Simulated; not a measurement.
# Li2Br2, r2SCAN: a self-consistent calculation at fixed positions

Program: an electronic-structure code (development build), plane waves with its own PAW datasets. The cell is a crystal's, with a point defect. It was generated, and needn't be a real material.

## Input

Lengths are in Å, energies in eV and positions fractional. Keys for the starting density, mixing and convergence are left out.

```yaml
crystal:
  lattice:
    - [-2.695366, 5.4084, 2.798353]
    - [2.748053, 0.039481, 2.772078]
    - [2.754938, 2.717688, 0.032596]
  atoms:
    - { symbol: Li, position: [0.970872, 0.981219, 0.007686] }
    - { symbol: Br, position: [0.497711, 0.48509, 0.047126] }
    - { symbol: Li, position: [0.224061, 0.733804, 0.526312] }
    - { symbol: Br, position: [0.7171, 0.2515, 0.515332] }
kpoints:
  mp_grid: { grid: [3, 5, 6], shift: [0.0, 0.5, 0.0] }
magnetization:
  spin_polarized: false
scf:
  occupations: { method: fermi_dirac }
  lower_state_search: "off"
hamiltonian:
  pseudopotentials: { kind: paw }
  xc: r2scan
basis:
  ecutwfc: 500
```

## Result

- Free energy: -5996.5313 eV per cell, -1499.1328 eV per atom (its zero depends on the PAW datasets)
- Energy extrapolated to zero smearing: -5996.5299 eV per cell
- Valence electrons: 20
- k-points at the start of the run: 46
- Spin: not polarised

Electrons near each atom are the smooth valence density's integral over a sphere (radii in Å: Li 1.40, Br 1.40). The spheres may overlap, only waves up to 11 Å⁻¹ are summed, and the values aren't ionic charges.

| Atom | Electrons |
|---|---|
| Li 1 | 2.49 |
| Br 2 | 6.25 |
| Li 3 | 2.43 |
| Br 4 | 6.25 |

Long-wave Fourier components of the smooth valence density, as its integral over the cell times exp(-iG·r), in electrons:

| h k l | d, Å | Re | Im |
|---|---|---|---|
| 1 0 0 | 6.307 | -4.17 | 3.61 |
| 0 1 1 | 3.323 | -1.24 | 2.37 |
| 0 1 0 | 3.309 | -1.76 | -1.64 |
| 1 0 1 | 3.262 | -1.02 | -0.29 |
| 1 1 1 | 3.194 | -0.08 | -0.43 |
| 2 0 0 | 3.154 | 0.12 | -0.56 |
| 0 0 1 | 3.144 | -0.12 | -0.55 |
| 1 -1 0 | 3.133 | 0.05 | -0.69 |
| 1 1 0 | 2.762 | 8.06 | 1.69 |
| 1 -1 -1 | 2.738 | 7.93 | 1.81 |
| 2 0 1 | 2.701 | 7.72 | 0.91 |
| 2 1 1 | 2.534 | -0.28 | 0.79 |
| 1 0 -1 | 2.511 | -0.16 | -0.45 |
| 2 -1 0 | 2.479 | 0.15 | 0.46 |

This state isn't known to be the ground state.
